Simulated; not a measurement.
# Se8Cr4K4, PBE: a self-consistent calculation at fixed positions

Program: an electronic-structure code (development build), plane waves with its own PAW datasets. The cell is strained, with displaced atoms. It was generated, and needn't be a real material.

## Input

Lengths are in Å, energies in eV and positions fractional. Keys for the starting density, mixing and convergence are left out.

```yaml
crystal:
  lattice:
    - [-0.284388, 7.37955, 0.133629]
    - [6.660299, -3.936086, -0.137941]
    - [-1.076036, 1.755946, -7.437393]
  atoms:
    - { symbol: Se, position: [0.383447, 0.354819, 0.188957] }
    - { symbol: Se, position: [0.393403, 0.8507, 0.182672] }
    - { symbol: Se, position: [0.888525, 0.364997, 0.180273] }
    - { symbol: Se, position: [0.89004, 0.8678, 0.186349] }
    - { symbol: Se, position: [0.116642, 0.133999, 0.804055] }
    - { symbol: Se, position: [0.121494, 0.648441, 0.818209] }
    - { symbol: Se, position: [0.617883, 0.149654, 0.826224] }
    - { symbol: Se, position: [0.612408, 0.637008, 0.831641] }
    - { symbol: Cr, position: [0.254848, 0.996014, 0.000119] }
    - { symbol: Cr, position: [0.244697, 0.49804, 0.99161] }
    - { symbol: Cr, position: [0.73997, 0.994348, 0.994677] }
    - { symbol: Cr, position: [0.747172, 0.492933, 0.995955] }
    - { symbol: K, position: [0.996219, 0.255565, 0.50473] }
    - { symbol: K, position: [0.007266, 0.762278, 0.505882] }
    - { symbol: K, position: [0.508541, 0.260015, 0.498] }
    - { symbol: K, position: [0.508425, 0.755567, 0.50868] }
kpoints:
  mp_grid: { grid: [3, 3, 3], shift: [0.0, 0.0, 0.5] }
magnetization:
  spin_polarized: false
scf:
  occupations: { method: fermi_dirac }
  lower_state_search: "off"
hamiltonian:
  pseudopotentials: { kind: paw }
  xc: pbe
basis:
  ecutwfc: 420
```

## Result

- Free energy: -63422.1852 eV per cell, -3963.8866 eV per atom (its zero depends on the PAW datasets)
- Energy extrapolated to zero smearing: -63421.7641 eV per cell
- Valence electrons: 220
- k-points at the start of the run: 14
- Spin: not polarised

Electrons near each atom are the smooth valence density's integral over a sphere (radii in Å: Se 1.40, Cr 1.40, K 1.40). The spheres may overlap, only waves up to 11 Å⁻¹ are summed, and the values aren't ionic charges.

| Atom | Electrons |
|---|---|
| Se 1 | 15.07 |
| Se 2 | 15.11 |
| Se 3 | 15.11 |
| Se 4 | 15.06 |
| Se 5 | 15.08 |
| Se 6 | 15.14 |
| Se 7 | 15.18 |
| Se 8 | 15.17 |
| Cr 9 | 13.29 |
| Cr 10 | 13.30 |
| Cr 11 | 13.31 |
| Cr 12 | 13.34 |
| K 13 | 7.90 |
| K 14 | 7.90 |
| K 15 | 7.90 |
| K 16 | 7.89 |

Long-wave Fourier components of the smooth valence density, as its integral over the cell times exp(-iG·r), in electrons:

| h k l | d, Å | Re | Im |
|---|---|---|---|
| 0 0 1 | 7.478 | 69.5 | 1.46 |
| 0 1 0 | 6.454 | 0.13 | 0.19 |
| 1 -1 0 | 6.425 | -1.06 | -0.14 |
| 1 0 0 | 6.165 | -1.29 | -0.04 |
| 1 -1 1 | 5.604 | -1.85 | -0.26 |
| 0 1 -1 | 5.217 | -1.10 | 1.16 |
| 1 0 1 | 5.059 | -1.87 | 2.05 |
| 0 1 1 | 4.611 | -1.21 | 1.43 |
| 1 0 -1 | 4.503 | -3.80 | 0.54 |
| 1 -1 -1 | 4.369 | -4.08 | 0.28 |
| 1 -2 0 | 3.775 | 4.86 | 0.65 |
| 0 0 2 | 3.739 | 0.61 | 2.64 |
| 1 -2 1 | 3.711 | 2.26 | -2.97 |
| 1 -1 2 | 3.646 | -2.26 | 0.18 |

This state isn't known to be the ground state.
